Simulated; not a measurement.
# In4S8Ni2, PBE +U: a self-consistent calculation at fixed positions

Program: an electronic-structure code (development build), plane waves with its own PAW datasets. The cell is a crystal's, with a point defect. It was generated, and needn't be a real material.

## Input

Lengths are in Å, energies in eV and positions fractional. Keys for the starting density, mixing and convergence are left out.

```yaml
crystal:
  lattice:
    - [0.000888, 5.192146, 5.192735]
    - [5.192528, -0.000143, 5.193766]
    - [5.191294, 5.191942, 0.001092]
  atoms:
    - { symbol: In, position: [0.605776, 0.638015, 0.594387] }
    - { symbol: In, position: [0.11026, 0.651534, 0.609485] }
    - { symbol: In, position: [0.667537, 0.61255, 0.091371] }
    - { symbol: S, position: [0.591994, 0.129491, 0.657743] }
    - { symbol: Ni, position: [0.974552, 0.023037, 0.993712] }
    - { symbol: Ni, position: [0.239788, 0.239827, 0.282804] }
    - { symbol: S, position: [0.396675, 0.36929, 0.369008] }
    - { symbol: S, position: [0.397026, 0.866181, 0.903499] }
    - { symbol: In, position: [0.423648, 0.395735, 0.822619] }
    - { symbol: S, position: [0.850534, 0.427264, 0.857066] }
    - { symbol: S, position: [0.843544, 0.368744, 0.4086] }
    - { symbol: S, position: [0.876891, 0.861115, 0.832574] }
    - { symbol: S, position: [0.396649, 0.850597, 0.377398] }
    - { symbol: S, position: [0.864802, 0.862057, 0.420985] }
  symmetry: { detect: false, time_reversal: true }
kpoints:
  mp_grid: { grid: [3, 3, 3], shift: [0.0, 0.0, 0.0] }
magnetization:
  spin_polarized: true
scf:
  occupations: { method: fermi_dirac }
  lower_state_search: "off"
hamiltonian:
  pseudopotentials: { kind: paw }
  xc: pbe
  hubbard:
    projectors: all-electron-ortho-atomic
    sites: [{ species: Ni, l: d, u_eff: 4.41 }]
total_charge: 1
basis:
  ecutwfc: 420
```

## Result

- Free energy: -41287.6686 eV per cell, -2949.1192 eV per atom (its zero depends on the PAW datasets)
- Energy extrapolated to zero smearing: -41287.5985 eV per cell
- Valence electrons: 135
- k-points at the start of the run: 14
- Spin: collinear
- Total spin moment of the cell: about 0.6 μB

Electrons near each atom are the smooth valence density's integral over a sphere (radii in Å: In 1.40, S 1.32, Ni 1.38). The spheres may overlap, only waves up to 11 Å⁻¹ are summed, and the values aren't ionic charges. The spin moments are the program's own, from other spheres that don't overlap.

| Atom | Electrons | Spin moment, μB |
|---|---|---|
| In 1 | 12.05 | 0.00 |
| In 2 | 11.89 | 0.00 |
| In 3 | 11.81 | 0.00 |
| S 4 | 5.27 | 0.01 |
| Ni 5 | 16.98 | 1.35 |
| Ni 6 | 17.39 | -0.93 |
| S 7 | 5.23 | 0.00 |
| S 8 | 5.28 | 0.04 |
| In 9 | 11.85 | 0.00 |
| S 10 | 5.55 | 0.04 |
| S 11 | 5.36 | 0.00 |
| S 12 | 5.51 | 0.01 |
| S 13 | 5.52 | -0.01 |
| S 14 | 5.41 | 0.05 |

Long-wave Fourier components of the smooth valence density, as its integral over the cell times exp(-iG·r), in electrons:

| h k l | d, Å | Re | Im |
|---|---|---|---|
| 0 1 0 | 5.996 | -8.44 | 1.15 |
| 1 1 1 | 5.996 | -1.45 | 9.55 |
| 1 0 0 | 5.995 | -1.33 | -0.83 |
| 0 0 1 | 5.994 | 1.16 | 4.23 |
| 1 1 0 | 5.193 | 2.38 | -2.76 |
| 1 0 1 | 5.192 | -1.84 | 5.92 |
| 0 1 1 | 5.191 | -1.33 | -11.8 |
| 1 2 1 | 3.672 | 40.3 | -6.45 |
| 2 1 1 | 3.672 | 29.2 | -6.57 |
| 0 1 -1 | 3.672 | 29.5 | 1.83 |
| 1 -1 0 | 3.671 | 39.6 | -2.90 |
| 1 1 2 | 3.671 | 19.6 | -12.5 |
| 1 0 -1 | 3.671 | 20.6 | 11.1 |
| 1 2 0 | 3.132 | 17.6 | 13.9 |

This state isn't known to be the ground state.
